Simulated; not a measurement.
# GaAu, LDA with spin-orbit coupling: a self-consistent calculation at fixed positions

Program: an electronic-structure code (development build), plane waves with its own PAW datasets. The cell is a known structure type with other elements put in, at an estimated volume. It was generated, and needn't be a real material.

## Input

Lengths are in Å, energies in eV and positions fractional. Keys for the starting density, mixing and convergence are left out.

```yaml
crystal:
  lattice:
    - [3.187857, 0.0, 0.0]
    - [0.0, 3.187857, 0.0]
    - [0.0, 0.0, 3.187857]
  atoms:
    - { symbol: Ga, position: [0.5, 0.5, 0.5] }
    - { symbol: Au, position: [0.0, 0.0, 0.0] }
kpoints:
  mp_grid: { grid: [6, 6, 6], shift: [0.0, 0.0, 0.0] }
magnetization:
  noncollinear: true
  spin_orbit: true
scf:
  occupations: { method: cold, width: 0.0162 }
hamiltonian:
  pseudopotentials: { kind: paw_fr }
  xc: lda
basis:
  ecutwfc: 420
```

## Result

- Free energy: -16608.1125 eV per cell, -8304.0562 eV per atom (its zero depends on the PAW datasets)
- Energy extrapolated to zero smearing: -16608.1125 eV per cell
- Valence electrons: 32
- k-points at the start of the run: 20
- Spin: spinor wavefunctions, with every site's spin moment under 0.01 μB

Electrons near each atom are the smooth valence density's integral over a sphere (radii in Å: Ga 1.40, Au 1.40). The spheres may overlap, only waves up to 11 Å⁻¹ are summed, and the values aren't ionic charges.

| Atom | Electrons |
|---|---|
| Ga 1 | 12.11 |
| Au 2 | 17.94 |

Long-wave Fourier components of the smooth valence density, as the integral over the cell of the density times exp(-iG·r), in electrons:

| h k l | d, Å | Re | Im |
|---|---|---|---|
| 0 0 1 | 3.188 | 2.95 | 0.00 |
| 0 1 0 | 3.188 | 2.95 | 0.00 |
| 1 0 0 | 3.188 | 2.95 | 0.00 |
| 0 1 1 | 2.254 | 16.0 | 0.00 |
| 0 1 -1 | 2.254 | 16.0 | 0.00 |
| 1 0 1 | 2.254 | 16.0 | 0.00 |
| 1 0 -1 | 2.254 | 16.0 | 0.00 |
| 1 1 0 | 2.254 | 16.0 | 0.00 |
| 1 -1 0 | 2.254 | 16.0 | 0.00 |
| 1 1 1 | 1.841 | -0.47 | 0.00 |
| 1 1 -1 | 1.841 | -0.47 | 0.00 |
| 1 -1 1 | 1.841 | -0.47 | 0.00 |
| 1 -1 -1 | 1.841 | -0.47 | 0.00 |
| 0 0 2 | 1.594 | 10.1 | 0.00 |

This state isn't known to be the ground state.
